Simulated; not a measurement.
# MgBa2H, PBE: a self-consistent calculation at fixed positions

Program: an electronic-structure code (development build), plane waves with its own PAW datasets. The cell is a known structure type with other elements put in, at an estimated volume. It was generated, and needn't be a real material.

## Input

Lengths are in Å, energies in eV and positions fractional. Keys for the starting density, mixing and convergence are left out.

```yaml
crystal:
  lattice:
    - [4.150315, 0.0, 0.0]
    - [-2.075158, 3.59428, 0.0]
    - [0.0, -2.396184, 7.041929]
  atoms:
    - { symbol: Mg, position: [0.5, 0.0, 0.5] }
    - { symbol: Ba, position: [0.24004, 0.48008, 0.72012] }
    - { symbol: Ba, position: [0.75996, 0.51992, 0.27988] }
    - { symbol: H, position: [0.0, 0.0, 0.0] }
kpoints:
  mp_grid: { grid: [5, 5, 3], shift: [0.0, 0.5, 0.0] }
magnetization:
  spin_polarized: false
scf:
  occupations: { method: fermi_dirac }
  lower_state_search: "off"
hamiltonian:
  pseudopotentials: { kind: paw }
  xc: pbe
basis:
  ecutwfc: 420
```

## Result

- Free energy: -13835.2747 eV per cell, -3458.8187 eV per atom (its zero depends on the PAW datasets)
- Energy extrapolated to zero smearing: -13835.2256 eV per cell
- Valence electrons: 31
- k-points at the start of the run: 24
- Spin: not polarised

Electrons near each atom are the smooth valence density's integral over a sphere (radii in Å: Mg 1.40, Ba 1.40, H 0.66). The spheres may overlap, only waves up to 11 Å⁻¹ are summed, and the values aren't ionic charges.

| Atom | Electrons |
|---|---|
| Mg 1 | 9.38 |
| Ba 2 | 7.52 |
| Ba 3 | 7.52 |
| H 4 | 0.57 |

Long-wave Fourier components of the smooth valence density, as its integral over the cell times exp(-iG·r), in electrons:

| h k l | d, Å | Re | Im |
|---|---|---|---|
| 0 0 1 | 7.042 | -11.3 | 0.00 |
| 0 1 -1 | 3.543 | -6.12 | 0.00 |
| 1 -1 0 | 3.543 | -6.12 | 0.00 |
| 1 0 0 | 3.543 | -6.12 | 0.00 |
| 0 0 2 | 3.521 | 0.28 | 0.00 |
| 0 1 0 | 3.403 | 0.04 | 0.00 |
| 1 0 -1 | 3.403 | 0.03 | 0.00 |
| 1 -1 1 | 3.403 | 0.03 | 0.00 |
| 0 1 -2 | 2.971 | 14.2 | 0.00 |
| 1 0 1 | 2.971 | 14.3 | 0.00 |
| 1 -1 -1 | 2.971 | 14.3 | 0.00 |
| 0 1 1 | 2.738 | -4.45 | 0.00 |
| 1 0 -2 | 2.738 | -4.45 | 0.00 |
| 1 -1 2 | 2.738 | -4.45 | 0.00 |

This state isn't known to be the ground state.
